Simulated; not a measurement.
# BiKS2, PBE: a self-consistent calculation at fixed positions

Program: an electronic-structure code (development build), plane waves with its own PAW datasets. The cell is strained, with displaced atoms. It was generated, and needn't be a real material.

## Input

Lengths are in Å, energies in eV and positions fractional. Keys for the starting density, mixing and convergence are left out.

```yaml
crystal:
  lattice:
    - [2.06067, 3.566693, 0.003249]
    - [-2.06346, 3.568304, 0.000939]
    - [0.005051, -2.37402, 7.350775]
  atoms:
    - { symbol: Bi, position: [0.988827, 0.030701, 0.972699] }
    - { symbol: K, position: [0.479168, 0.522764, 0.50799] }
    - { symbol: S, position: [0.725923, 0.748147, 0.211976] }
    - { symbol: S, position: [0.260034, 0.267679, 0.795185] }
kpoints:
  mp_grid: { grid: [5, 5, 3], shift: [0.5, 0.0, 0.0] }
magnetization:
  spin_polarized: false
scf:
  occupations: { method: fermi_dirac }
  lower_state_search: "off"
hamiltonian:
  pseudopotentials: { kind: paw }
  xc: pbe
basis:
  ecutwfc: 420
```

## Result

- Free energy: -15741.3746 eV per cell, -3935.3436 eV per atom (its zero depends on the PAW datasets)
- Energy extrapolated to zero smearing: -15741.3746 eV per cell
- Valence electrons: 36
- k-points at the start of the run: 38
- Spin: not polarised

Electrons near each atom are the smooth valence density's integral over a sphere (radii in Å: Bi 1.40, K 1.40, S 1.32). The spheres may overlap, only waves up to 11 Å⁻¹ are summed, and the values aren't ionic charges.

| Atom | Electrons |
|---|---|
| Bi 1 | 12.65 |
| K 2 | 7.85 |
| S 3 | 5.21 |
| S 4 | 5.37 |

Long-wave Fourier components of the smooth valence density, as the integral over the cell of the density times exp(-iG·r), in electrons:

| h k l | d, Å | Re | Im |
|---|---|---|---|
| 0 0 1 | 7.352 | 7.80 | 2.48 |
| 0 0 2 | 3.676 | 8.52 | 2.82 |
| 0 1 0 | 3.526 | 2.82 | -0.89 |
| 1 0 0 | 3.524 | 2.64 | -0.17 |
| 1 1 -1 | 3.521 | 2.32 | -2.79 |
| 0 1 -1 | 3.398 | 7.50 | -3.48 |
| 1 1 0 | 3.396 | 7.99 | -1.12 |
| 1 0 -1 | 3.394 | 7.91 | -0.30 |
| 1 0 1 | 2.998 | 17.6 | 2.39 |
| 0 1 1 | 2.997 | 17.8 | -1.47 |
| 1 1 -2 | 2.994 | 17.0 | -2.83 |
| 0 1 -2 | 2.776 | -0.50 | -3.46 |
| 1 1 1 | 2.776 | 0.64 | 0.68 |
| 1 0 -2 | 2.773 | 0.56 | -3.16 |

This state isn't known to be the ground state.
